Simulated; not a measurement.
# Pb2Pd4Gd4, PBE: a self-consistent calculation at fixed positions

Program: an electronic-structure code (development build), plane waves with its own PAW datasets. The cell is strained, with displaced atoms. It was generated, and needn't be a real material.

## Input

Lengths are in Å, energies in eV and positions fractional. Keys for the starting density, mixing and convergence are left out.

```yaml
crystal:
  lattice:
    - [7.821446, -0.01646, 0.045689]
    - [-0.01646, 7.702198, 0.108281]
    - [0.021842, 0.051765, 3.673408]
  atoms:
    - { symbol: Pb, position: [0.988266, 0.013775, 0.989879] }
    - { symbol: Pb, position: [0.509214, 0.492958, 0.049898] }
    - { symbol: Pd, position: [0.377247, 0.876037, 0.993937] }
    - { symbol: Pd, position: [0.128924, 0.386654, 0.975091] }
    - { symbol: Pd, position: [0.622266, 0.125578, 0.000461] }
    - { symbol: Pd, position: [0.877952, 0.625744, 0.97033] }
    - { symbol: Gd, position: [0.16618, 0.675829, 0.501552] }
    - { symbol: Gd, position: [0.328661, 0.151928, 0.497164] }
    - { symbol: Gd, position: [0.82749, 0.32919, 0.507221] }
    - { symbol: Gd, position: [0.685668, 0.82266, 0.506821] }
kpoints:
  mp_grid: { grid: [3, 3, 5], shift: [0.0, 0.0, 0.5] }
magnetization:
  spin_polarized: false
scf:
  occupations: { method: fermi_dirac }
  lower_state_search: "off"
hamiltonian:
  pseudopotentials: { kind: paw }
  xc: pbe
basis:
  ecutwfc: 420
```

## Result

- Free energy: -89012.5733 eV per cell, -8901.2573 eV per atom (its zero depends on the PAW datasets)
- Energy extrapolated to zero smearing: -89010.8890 eV per cell
- Valence electrons: 172
- k-points at the start of the run: 23
- Spin: not polarised

Electrons near each atom are the smooth valence density's integral over a sphere (radii in Å: Pb 1.40, Pd 1.40, Gd 1.40). The spheres may overlap, only waves up to 11 Å⁻¹ are summed, and the values aren't ionic charges.

| Atom | Electrons |
|---|---|
| Pb 1 | 12.13 |
| Pb 2 | 12.10 |
| Pd 3 | 17.40 |
| Pd 4 | 17.37 |
| Pd 5 | 17.41 |
| Pd 6 | 17.45 |
| Gd 7 | 15.94 |
| Gd 8 | 15.93 |
| Gd 9 | 15.94 |
| Gd 10 | 15.94 |

Long-wave Fourier components of the smooth valence density, as its integral over the cell times exp(-iG·r), in electrons:

| h k l | d, Å | Re | Im |
|---|---|---|---|
| 1 0 0 | 7.821 | 1.22 | 2.06 |
| 0 1 0 | 7.700 | 0.72 | 0.76 |
| 1 -1 0 | 5.499 | -23.4 | -2.69 |
| 1 1 0 | 5.475 | -22.5 | 0.64 |
| 2 0 0 | 3.910 | -9.81 | 1.19 |
| 0 2 0 | 3.850 | -5.78 | -2.38 |
| 0 0 1 | 3.672 | 21.8 | 3.84 |
| 2 -1 0 | 3.493 | 1.50 | 6.79 |
| 2 1 0 | 3.480 | -3.32 | 3.11 |
| 1 -2 0 | 3.460 | -1.84 | -2.10 |
| 1 2 0 | 3.448 | 0.26 | -4.52 |
| 0 1 1 | 3.351 | -2.04 | -1.54 |
| 1 0 1 | 3.339 | -2.11 | 5.99 |
| 1 0 -1 | 3.309 | -0.66 | -6.04 |

This state isn't known to be the ground state.
